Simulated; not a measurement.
# Ag12P4O16Pt, PBE: a self-consistent calculation at fixed positions

Program: an electronic-structure code (development build), plane waves with its own PAW datasets. The cell is a crystal's, with a point defect. It was generated, and needn't be a real material.

## Input

Lengths are in Å, energies in eV and positions fractional. Keys for the starting density, mixing and convergence are left out.

```yaml
crystal:
  lattice:
    - [12.274992, -0.031424, -0.032138]
    - [-0.015712, 6.213492, -0.02009]
    - [-0.016069, -0.02009, 6.203915]
  atoms:
    - { symbol: Ag, position: [0.126318, 0.999849, 0.505946] }
    - { symbol: Ag, position: [0.63362, 0.009841, 0.514144] }
    - { symbol: Ag, position: [0.243823, 0.255797, 0.994033] }
    - { symbol: Ag, position: [0.749797, 0.251057, 0.998727] }
    - { symbol: Ag, position: [0.371809, 0.989798, 0.502815] }
    - { symbol: Ag, position: [0.869064, 0.00541, 0.507906] }
    - { symbol: Ag, position: [0.254914, 0.751095, 0.00203] }
    - { symbol: Ag, position: [0.751651, 0.745415, 0.997994] }
    - { symbol: Ag, position: [0.000928, 0.499239, 0.253173] }
    - { symbol: Ag, position: [0.500845, 0.504014, 0.256586] }
    - { symbol: Ag, position: [0.002644, 0.505426, 0.73916] }
    - { symbol: Ag, position: [0.498522, 0.505604, 0.747177] }
    - { symbol: P, position: [0.001656, 0.998332, 0.982547] }
    - { symbol: P, position: [0.495866, 0.00352, 0.991403] }
    - { symbol: P, position: [0.251793, 0.506176, 0.490744] }
    - { symbol: P, position: [0.753418, 0.497735, 0.497287] }
    - { symbol: O, position: [0.067711, 0.15134, 0.141414] }
    - { symbol: O, position: [0.572697, 0.154042, 0.140893] }
    - { symbol: O, position: [0.325235, 0.359267, 0.349867] }
    - { symbol: O, position: [0.819948, 0.358438, 0.350779] }
    - { symbol: O, position: [0.42702, 0.846578, 0.154403] }
    - { symbol: O, position: [0.924512, 0.846432, 0.138219] }
    - { symbol: O, position: [0.176773, 0.652622, 0.345658] }
    - { symbol: O, position: [0.680741, 0.644555, 0.345667] }
    - { symbol: O, position: [0.071575, 0.847603, 0.854253] }
    - { symbol: O, position: [0.576748, 0.843053, 0.85866] }
    - { symbol: O, position: [0.321847, 0.651323, 0.645668] }
    - { symbol: O, position: [0.824164, 0.646086, 0.646367] }
    - { symbol: O, position: [0.424328, 0.138947, 0.855153] }
    - { symbol: O, position: [0.930124, 0.148403, 0.840935] }
    - { symbol: O, position: [0.175914, 0.357984, 0.643024] }
    - { symbol: O, position: [0.682687, 0.359192, 0.657558] }
    - { symbol: Pt, position: [0.092125, 0.179041, 0.829375] }
kpoints:
  mp_grid: { grid: [2, 3, 3], shift: [0.0, 0.5, 0.0] }
magnetization:
  spin_polarized: false
scf:
  occupations: { method: gaussian, width: 0.0819 }
  lower_state_search: "off"
hamiltonian:
  pseudopotentials: { kind: paw }
  xc: pbe
total_charge: -2
basis:
  ecutwfc: 420
```

## Result

- Free energy: -115669.4891 eV per cell, -3505.1360 eV per atom (its zero depends on the PAW datasets)
- Energy extrapolated to zero smearing: -115669.4848 eV per cell
- Valence electrons: 364
- k-points at the start of the run: 10
- Spin: not polarised

Electrons near each atom are the smooth valence density's integral over a sphere (radii in Å: Ag 1.40, P 1.39, O 0.95, Pt 1.40). The spheres may overlap, only waves up to 11 Å⁻¹ are summed, and the values aren't ionic charges.

| Atom | Electrons |
|---|---|
| Ag 1 | 18.19 |
| Ag 2 | 17.86 |
| Ag 3 | 18.44 |
| Ag 4 | 17.89 |
| Ag 5 | 17.88 |
| Ag 6 | 17.89 |
| Ag 7 | 17.90 |
| Ag 8 | 17.90 |
| Ag 9 | 17.89 |
| Ag 10 | 17.89 |
| Ag 11 | 18.17 |
| Ag 12 | 17.87 |
| P 13 | 10.98 |
| P 14 | 8.84 |
| P 15 | 9.02 |
| P 16 | 9.48 |
| O 17 | 5.90 |
| O 18 | 5.77 |
| O 19 | 5.82 |
| O 20 | 5.90 |
| O 21 | 5.75 |
| O 22 | 5.73 |
| O 23 | 5.81 |
| O 24 | 5.80 |
| O 25 | 5.96 |
| O 26 | 5.75 |
| O 27 | 5.83 |
| O 28 | 5.83 |
| O 29 | 5.90 |
| O 30 | 5.93 |
| O 31 | 5.95 |
| O 32 | 5.81 |
| Pt 33 | 18.96 |

Long-wave Fourier components of the smooth valence density, as its integral over the cell times exp(-iG·r), in electrons:

| h k l | d, Å | Re | Im |
|---|---|---|---|
| 1 0 0 | 12.275 | 15.8 | -8.88 |
| 0 1 0 | 6.213 | 4.28 | -12.1 |
| 0 0 1 | 6.204 | 6.11 | 18.3 |
| 2 0 0 | 6.137 | 1.87 | -14.1 |
| 1 -1 0 | 5.555 | 11.0 | 10.3 |
| 1 0 -1 | 5.548 | -1.21 | -16.5 |
| 1 1 0 | 5.532 | 0.59 | -16.8 |
| 1 0 1 | 5.525 | 11.7 | 7.85 |
| 0 1 -1 | 4.404 | -27.8 | -15.3 |
| 2 -1 0 | 4.378 | -4.32 | -0.43 |
| 0 1 1 | 4.376 | -4.60 | 4.07 |
| 2 0 -1 | 4.375 | -27.8 | -12.0 |
| 2 1 0 | 4.355 | -35.5 | -8.77 |
| 2 0 1 | 4.352 | -3.23 | -2.49 |

This state isn't known to be the ground state.
